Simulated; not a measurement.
# Hg8I4C4, a composed functional: a self-consistent calculation at fixed positions

Program: an electronic-structure code (development build), plane waves with its own PAW datasets. The cell is a known structure type with other elements put in, then strained and with its atoms displaced. It was generated, and needn't be a real material.

## Input

Lengths are in Å, energies in eV and positions fractional. Keys for the starting density, mixing and convergence are left out.

```yaml
crystal:
  lattice:
    - [0.048403, 7.027584, 0.041447]
    - [8.684364, -3.452767, 0.079335]
    - [1.259709, -0.029621, -6.668906]
  atoms:
    - { symbol: Hg, position: [0.782406, 0.865241, 0.784775] }
    - { symbol: Hg, position: [0.948371, 0.179078, 0.693711] }
    - { symbol: Hg, position: [0.274644, 0.158066, 0.206972] }
    - { symbol: Hg, position: [0.090304, 0.877707, 0.257551] }
    - { symbol: Hg, position: [0.356076, 0.487479, 0.8035] }
    - { symbol: Hg, position: [0.845595, 0.505687, 0.71039] }
    - { symbol: Hg, position: [0.669601, 0.51889, 0.19995] }
    - { symbol: Hg, position: [0.138758, 0.473411, 0.308093] }
    - { symbol: I, position: [0.466732, 0.229047, 0.660902] }
    - { symbol: I, position: [0.21697, 0.766572, 0.823838] }
    - { symbol: I, position: [0.568668, 0.768521, 0.332598] }
    - { symbol: I, position: [0.787293, 0.244929, 0.139624] }
    - { symbol: C, position: [0.659475, 0.610423, 0.840202] }
    - { symbol: C, position: [0.057786, 0.371962, 0.679454] }
    - { symbol: C, position: [0.323605, 0.384805, 0.156616] }
    - { symbol: C, position: [0.913465, 0.594847, 0.352231] }
kpoints:
  mp_grid: { grid: [3, 2, 3], shift: [0.5, 0.0, 0.0] }
magnetization:
  spin_polarized: false
scf:
  occupations: { method: fermi_dirac }
  lower_state_search: "off"
hamiltonian:
  pseudopotentials: { kind: paw }
  xc: { exchange: rpbe, correlation: pbe }
basis:
  ecutwfc: 420
```

## Result

- Free energy: -141701.8766 eV per cell, -8856.3673 eV per atom (its zero depends on the PAW datasets)
- Energy extrapolated to zero smearing: -141701.6780 eV per cell
- Valence electrons: 244
- k-points at the start of the run: 10
- Spin: not polarised

Electrons near each atom are the smooth valence density's integral over a sphere (radii in Å: Hg 1.40, I 1.40, C 1.06). The spheres may overlap, only waves up to 11 Å⁻¹ are summed, and the values aren't ionic charges.

| Atom | Electrons |
|---|---|
| Hg 1 | 18.61 |
| Hg 2 | 19.19 |
| Hg 3 | 18.85 |
| Hg 4 | 18.63 |
| Hg 5 | 18.76 |
| Hg 6 | 18.67 |
| Hg 7 | 18.83 |
| Hg 8 | 18.67 |
| I 9 | 15.08 |
| I 10 | 15.07 |
| I 11 | 15.06 |
| I 12 | 15.07 |
| C 13 | 3.59 |
| C 14 | 4.18 |
| C 15 | 3.62 |
| C 16 | 3.53 |

Long-wave Fourier components of the smooth valence density, as its integral over the cell times exp(-iG·r), in electrons:

| h k l | d, Å | Re | Im |
|---|---|---|---|
| 0 1 0 | 8.575 | -35.5 | -7.86 |
| 0 0 1 | 6.683 | 3.38 | 1.63 |
| 1 0 0 | 6.538 | 15.8 | 2.01 |
| 1 -1 0 | 6.466 | 19.8 | -4.83 |
| 0 1 1 | 5.783 | 0.84 | -0.61 |
| 0 1 -1 | 4.875 | -0.37 | 5.04 |
| 1 -1 -1 | 4.835 | 26.0 | -2.53 |
| 1 0 1 | 4.810 | -22.8 | 2.91 |
| 1 0 -1 | 4.548 | 10.7 | -3.58 |
| 1 -1 1 | 4.479 | -15.5 | -9.06 |
| 1 1 0 | 4.469 | 3.44 | -7.34 |
| 1 -2 0 | 4.401 | 9.52 | -10.1 |
| 0 2 0 | 4.287 | -5.15 | 9.25 |
| 1 1 1 | 3.958 | -3.17 | 10.3 |

This state isn't known to be the ground state.
